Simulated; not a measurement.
# Fe6Ga6Sc, PBE: a self-consistent calculation at fixed positions

Program: an electronic-structure code (development build), plane waves with its own PAW datasets. The cell is a crystal's, with a point defect. It was generated, and needn't be a real material.

## Input

Lengths are in Å, energies in eV and positions fractional. Keys for the starting density, mixing and convergence are left out.

```yaml
crystal:
  lattice:
    - [0.064488, -0.033463, 5.061553]
    - [4.10013, -4.124143, 2.613819]
    - [3.940227, 4.030745, -2.505274]
  atoms:
    - { symbol: Fe, position: [0.488982, 0.76483, 0.774789] }
    - { symbol: Fe, position: [0.495746, 0.233898, 0.253091] }
    - { symbol: Ga, position: [0.338318, 0.163133, 0.83748] }
    - { symbol: Ga, position: [0.670097, 0.829323, 0.153599] }
    - { symbol: Fe, position: [0.008841, 0.32587, 0.35228] }
    - { symbol: Ga, position: [0.994532, 0.665841, 0.65517] }
    - { symbol: Sc, position: [0.985894, 0.020366, 0.018118] }
    - { symbol: Ga, position: [0.358673, 0.626247, 0.355197] }
    - { symbol: Ga, position: [0.650451, 0.344488, 0.659427] }
    - { symbol: Fe, position: [0.507156, 0.987047, 0.506727] }
    - { symbol: Fe, position: [0.987469, 0.006164, 0.507804] }
    - { symbol: Ga, position: [0.502083, 0.507578, 0.997377] }
    - { symbol: Fe, position: [0.01247, 0.489328, 0.013637] }
kpoints:
  mp_grid: { grid: [4, 3, 3], shift: [0.0, 0.0, 0.0] }
magnetization:
  spin_polarized: false
scf:
  occupations: { method: fermi_dirac }
  lower_state_search: "off"
hamiltonian:
  pseudopotentials: { kind: paw }
  xc: pbe
basis:
  ecutwfc: 420
```

## Result

- Free energy: -51716.3628 eV per cell, -3978.1818 eV per atom (its zero depends on the PAW datasets)
- Energy extrapolated to zero smearing: -51716.0400 eV per cell
- Valence electrons: 185
- k-points at the start of the run: 19
- Spin: not polarised

Electrons near each atom are the smooth valence density's integral over a sphere (radii in Å: Fe 1.40, Ga 1.40, Sc 1.40). The spheres may overlap, only waves up to 11 Å⁻¹ are summed, and the values aren't ionic charges.

| Atom | Electrons |
|---|---|
| Fe 1 | 16.49 |
| Fe 2 | 16.41 |
| Ga 3 | 12.65 |
| Ga 4 | 12.73 |
| Fe 5 | 15.82 |
| Ga 6 | 12.37 |
| Sc 7 | 9.67 |
| Ga 8 | 12.52 |
| Ga 9 | 12.59 |
| Fe 10 | 16.19 |
| Fe 11 | 16.22 |
| Ga 12 | 12.79 |
| Fe 13 | 16.25 |

Long-wave Fourier components of the smooth valence density, as its integral over the cell times exp(-iG·r), in electrons:

| h k l | d, Å | Re | Im |
|---|---|---|---|
| 0 1 0 | 5.779 | -0.62 | -4.92 |
| 0 0 1 | 5.647 | -7.69 | -1.99 |
| 1 1 0 | 4.333 | -9.35 | -2.08 |
| 1 1 -1 | 4.320 | -21.7 | -5.05 |
| 1 0 0 | 4.269 | -15.7 | 0.47 |
| 1 0 -1 | 4.233 | -4.57 | 3.68 |
| 0 1 -1 | 4.060 | -7.16 | -0.06 |
| 0 1 1 | 4.018 | -36.9 | 5.98 |
| 1 2 -1 | 2.998 | 1.95 | -0.35 |
| 1 2 0 | 2.994 | 0.24 | 0.05 |
| 1 1 1 | 2.940 | -1.54 | 0.74 |
| 1 -1 0 | 2.931 | -2.88 | 8.47 |
| 1 1 -2 | 2.928 | -8.66 | -1.87 |
| 1 0 1 | 2.928 | -2.54 | -4.37 |

This state isn't known to be the ground state.
